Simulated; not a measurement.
# Se4HgIn2, PBE: a self-consistent calculation at fixed positions

Program: an electronic-structure code (development build), plane waves with its own PAW datasets. The cell is strained, with displaced atoms. It was generated, and needn't be a real material.

## Input

Lengths are in Å, energies in eV and positions fractional. Keys for the starting density, mixing and convergence are left out.

```yaml
crystal:
  lattice:
    - [-0.004601, 5.610389, 0.012832]
    - [5.625827, -0.004601, 0.009353]
    - [2.801039, 2.789759, -5.754675]
  atoms:
    - { symbol: Se, position: [0.366252, 0.408062, 0.717169] }
    - { symbol: Se, position: [0.590027, 0.08352, 0.270379] }
    - { symbol: Se, position: [0.901768, 0.865092, 0.730087] }
    - { symbol: Se, position: [0.135732, 0.638467, 0.275909] }
    - { symbol: Hg, position: [0.002062, 0.011445, 0.997759] }
    - { symbol: In, position: [0.749188, 0.261455, 0.492768] }
    - { symbol: In, position: [0.517308, 0.490232, 0.001784] }
kpoints:
  mp_grid: { grid: [4, 4, 3], shift: [0.5, 0.5, 0.0] }
magnetization:
  spin_polarized: false
scf:
  occupations: { method: fermi_dirac }
  lower_state_search: "off"
hamiltonian:
  pseudopotentials: { kind: paw }
  xc: pbe
basis:
  ecutwfc: 420
```

## Result

- Free energy: -46887.7742 eV per cell, -6698.2535 eV per atom (its zero depends on the PAW datasets)
- Energy extrapolated to zero smearing: -46887.7741 eV per cell
- Valence electrons: 110
- k-points at the start of the run: 24
- Spin: not polarised

Electrons near each atom are the smooth valence density's integral over a sphere (radii in Å: Se 1.40, Hg 1.40, In 1.40). The spheres may overlap, only waves up to 11 Å⁻¹ are summed, and the values aren't ionic charges.

| Atom | Electrons |
|---|---|
| Se 1 | 15.13 |
| Se 2 | 15.16 |
| Se 3 | 15.13 |
| Se 4 | 15.08 |
| Hg 5 | 18.79 |
| In 6 | 11.64 |
| In 7 | 11.59 |

Long-wave Fourier components of the smooth valence density, as the integral over the cell of the density times exp(-iG·r), in electrons:

| h k l | d, Å | Re | Im |
|---|---|---|---|
| 0 0 1 | 5.766 | 8.49 | -0.45 |
| 0 1 0 | 5.063 | 6.16 | -5.66 |
| 1 0 0 | 5.054 | 5.81 | 5.91 |
| 0 1 1 | 5.050 | 8.37 | 2.95 |
| 1 0 1 | 5.036 | 6.60 | -2.46 |
| 1 -1 0 | 3.976 | 14.1 | -0.69 |
| 1 1 1 | 3.969 | 13.5 | -1.88 |
| 1 1 0 | 3.278 | 28.9 | 42.4 |
| 1 -1 -1 | 3.275 | 29.1 | -45.5 |
| 1 -1 1 | 3.272 | 28.9 | 45.0 |
| 1 1 2 | 3.261 | 31.3 | -45.0 |
| 0 1 -1 | 3.179 | 6.54 | 9.91 |
| 1 0 -1 | 3.178 | 5.95 | -9.70 |
| 0 1 2 | 3.169 | 2.50 | -11.8 |

This state isn't known to be the ground state.
